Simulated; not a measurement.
# Eu2ClP, r2SCAN: a self-consistent calculation at fixed positions

Program: an electronic-structure code (development build), plane waves with its own PAW datasets. The cell is a known structure type with other elements put in, then strained and with its atoms displaced. It was generated, and needn't be a real material.

## Input

Lengths are in Å, energies in eV and positions fractional. Keys for the starting density, mixing and convergence are left out.

```yaml
crystal:
  lattice:
    - [2.192295, 3.775264, -0.026862]
    - [-2.192602, 3.775441, -0.035765]
    - [0.014924, -2.577096, 7.29117]
  atoms:
    - { symbol: Eu, position: [0.256377, 0.130421, 0.683392] }
    - { symbol: Eu, position: [0.7252, 0.750199, 0.26782] }
    - { symbol: Cl, position: [0.912348, 0.013741, 0.972114] }
    - { symbol: P, position: [0.519645, 0.472225, 0.503519] }
kpoints:
  mp_grid: { grid: [5, 5, 3], shift: [0.0, 0.0, 0.0] }
magnetization:
  spin_polarized: false
scf:
  occupations: { method: fermi_dirac }
hamiltonian:
  pseudopotentials: { kind: paw }
  xc: r2scan
basis:
  ecutwfc: 500
```

## Result

- Free energy: -19395.1193 eV per cell, -4848.7798 eV per atom (its zero depends on the PAW datasets)
- Energy extrapolated to zero smearing: -19394.9685 eV per cell
- Valence electrons: 46
- k-points at the start of the run: 38
- Spin: not polarised

Electrons near each atom are the smooth valence density's integral over a sphere (radii in Å: Eu 1.40, Cl 1.28, P 1.39). The spheres may overlap, only waves up to 11 Å⁻¹ are summed, and the values aren't ionic charges.

| Atom | Electrons |
|---|---|
| Eu 1 | 14.78 |
| Eu 2 | 14.70 |
| Cl 3 | 6.20 |
| P 4 | 4.61 |

Long-wave Fourier components of the smooth valence density, as its integral over the cell times exp(-iG·r), in electrons:

| h k l | d, Å | Re | Im |
|---|---|---|---|
| 0 0 1 | 7.269 | -6.16 | -0.01 |
| 1 0 0 | 3.733 | -1.10 | 2.63 |
| 1 1 -1 | 3.730 | 1.31 | 1.04 |
| 0 1 0 | 3.728 | 9.59 | 2.22 |
| 0 0 2 | 3.635 | -11.6 | -4.41 |
| 0 1 -1 | 3.595 | -14.7 | -5.51 |
| 1 0 -1 | 3.587 | -14.0 | 3.35 |
| 1 1 0 | 3.549 | -12.8 | -6.83 |
| 1 1 -2 | 3.128 | 25.0 | 3.06 |
| 1 0 1 | 3.106 | 24.0 | 6.29 |
| 0 1 1 | 3.096 | 19.3 | 8.57 |
| 0 1 -2 | 2.879 | 4.24 | -1.59 |
| 1 0 -2 | 2.868 | 12.2 | -1.92 |
| 1 1 1 | 2.831 | 8.93 | 7.17 |

A later search on this cell and these settings reached a state 2.0 meV per atom lower, so the state above isn't the ground state.
